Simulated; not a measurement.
# F2O2Cl2Pb4, a composed functional: a self-consistent calculation at fixed positions

Program: an electronic-structure code (development build), plane waves with its own PAW datasets. The cell is strained, with displaced atoms. It was generated, and needn't be a real material.

## Input

Lengths are in Å, energies in eV and positions fractional. Keys for the starting density, mixing and convergence are left out.

```yaml
crystal:
  lattice:
    - [-5.858144, 0.035623, -0.014845]
    - [0.035467, -5.481019, 0.112236]
    - [-0.001551, 2.61762, 6.090242]
  atoms:
    - { symbol: F, position: [0.500026, 0.247251, 0.495644] }
    - { symbol: F, position: [0.50435, 0.73999, 0.504209] }
    - { symbol: O, position: [0.989833, 0.240244, 0.481633] }
    - { symbol: O, position: [0.000352, 0.75221, 0.502148] }
    - { symbol: Cl, position: [0.774544, 0.241206, 0.986556] }
    - { symbol: Cl, position: [0.226988, 0.741679, 0.991767] }
    - { symbol: Pb, position: [0.765526, 0.893999, 0.294656] }
    - { symbol: Pb, position: [0.206165, 0.401449, 0.292078] }
    - { symbol: Pb, position: [0.784857, 0.595739, 0.699075] }
    - { symbol: Pb, position: [0.223933, 0.104996, 0.703671] }
kpoints:
  mp_grid: { grid: [2, 3, 2], shift: [0, 0, 0] }
magnetization:
  spin_polarized: false
scf:
  occupations: { method: fermi_dirac }
hamiltonian:
  pseudopotentials: { kind: paw }
  xc: { preset: r2scan0, exx: 0.078 }
basis:
  ecutwfc: 500
```

## Result

The hybrid ran on the mesh above. Its free energy and density were then corrected to a 3×4×3 mesh, by adding the change that an r2SCAN run showed between the two meshes.

- Free energy: -52609.4019 eV per cell, -5260.9402 eV per atom (its zero depends on the PAW datasets)
- Valence electrons: 96
- k-points at the start of the run: 8
- Spin: not polarised

Electrons near each atom are the smooth valence density's integral over a sphere (radii in Å: F 0.96, O 0.95, Cl 1.28, Pb 1.40). The spheres may overlap, only waves up to 11 Å⁻¹ are summed, and the values aren't ionic charges.

| Atom | Electrons |
|---|---|
| F 1 | 6.74 |
| F 2 | 6.74 |
| O 3 | 5.74 |
| O 4 | 5.74 |
| Cl 5 | 6.21 |
| Cl 6 | 6.21 |
| Pb 7 | 11.90 |
| Pb 8 | 11.93 |
| Pb 9 | 11.93 |
| Pb 10 | 11.86 |

Long-wave Fourier components of the smooth valence density, as its integral over the cell times exp(-iG·r), in electrons:

| h k l | d, Å | Re | Im |
|---|---|---|---|
| 0 0 1 | 6.143 | -25.7 | 0.02 |
| 1 0 0 | 5.858 | 8.31 | 0.79 |
| 0 1 0 | 5.080 | -0.57 | -0.09 |
| 0 1 -1 | 4.929 | 0.19 | -0.24 |
| 1 0 -1 | 4.249 | 1.04 | -0.62 |
| 1 0 1 | 4.229 | 1.60 | -1.34 |
| 1 -1 0 | 3.864 | 11.0 | 1.04 |
| 1 1 0 | 3.812 | -13.1 | -0.36 |
| 1 -1 1 | 3.789 | 13.8 | 0.96 |
| 1 1 -1 | 3.755 | -11.4 | -0.64 |
| 0 1 1 | 3.345 | 0.01 | -0.20 |
| 0 1 -2 | 3.218 | -1.36 | -0.18 |
| 0 0 2 | 3.071 | 1.74 | 1.09 |
| 2 0 0 | 2.929 | -13.6 | -1.33 |

This state isn't known to be the ground state.
